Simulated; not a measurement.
# Re2Pt4, PBE: a self-consistent calculation at fixed positions

Program: an electronic-structure code (development build), plane waves with its own PAW datasets. The cell is a known structure type with other elements put in, at an estimated volume. It was generated, and needn't be a real material.

## Input

Lengths are in Å, energies in eV and positions fractional. Keys for the starting density, mixing and convergence are left out.

```yaml
crystal:
  lattice:
    - [2.75426018, 0.0, 3.92391863]
    - [4.13139027, 4.12838333, -1.96195881]
    - [1.37713009, 4.12838333, 1.96195982]
  atoms:
    - { symbol: Re, position: [0.0, 0.0, 0.0] }
    - { symbol: Re, position: [0.5, 0.5, 0.5] }
    - { symbol: Pt, position: [0.147, 0.5, 0.206] }
    - { symbol: Pt, position: [0.647, 0.0, 0.706] }
    - { symbol: Pt, position: [0.353, 0.0, 0.294] }
    - { symbol: Pt, position: [0.853, 0.5, 0.794] }
kpoints:
  mp_grid: { grid: [5, 4, 6], shift: [0.0, 0.5, 0.0] }
magnetization:
  spin_polarized: false
scf:
  occupations: { method: gaussian, width: 0.0374 }
hamiltonian:
  pseudopotentials: { kind: paw }
  xc: pbe
basis:
  ecutwfc: 420
```

## Result

- Free energy: -71827.7441 eV per cell, -11971.2907 eV per atom (its zero depends on the PAW datasets)
- Energy extrapolated to zero smearing: -71827.7421 eV per cell
- Valence electrons: 102
- k-points at the start of the run: 60
- Spin: not polarised

Electrons near each atom are the smooth valence density's integral over a sphere (radii in Å: Re 1.40, Pt 1.40). The spheres may overlap, only waves up to 11 Å⁻¹ are summed, and the values aren't ionic charges.

| Atom | Electrons |
|---|---|
| Re 1 | 13.80 |
| Re 2 | 13.80 |
| Pt 3 | 17.33 |
| Pt 4 | 17.33 |
| Pt 5 | 17.33 |
| Pt 6 | 17.33 |

Long-wave Fourier components of the smooth valence density, as its integral over the cell times exp(-iG·r), in electrons:

| h k l | d, Å | Re | Im |
|---|---|---|---|
| 0 1 1 | 4.128 | 6.58 | 0.00 |
| 1 0 1 | 3.544 | -10.7 | 0.00 |
| 1 -1 0 | 3.544 | -10.7 | 0.00 |
| 1 1 0 | 2.613 | -8.82 | 0.00 |
| 1 2 1 | 2.613 | -8.82 | 0.00 |
| 0 2 0 | 2.254 | 41.8 | 0.00 |
| 2 1 1 | 2.254 | 41.8 | 0.00 |
| 1 1 2 | 2.253 | 39.8 | 0.00 |
| 1 -2 -1 | 2.253 | 39.8 | 0.00 |
| 0 2 2 | 2.064 | -13.4 | 0.00 |
| 0 1 -1 | 1.979 | 2.07 | 0.00 |
| 0 3 1 | 1.979 | 2.08 | 0.00 |
| 2 0 0 | 1.979 | 2.07 | 0.00 |
| 2 2 2 | 1.979 | 2.07 | 0.00 |

This state isn't known to be the ground state.
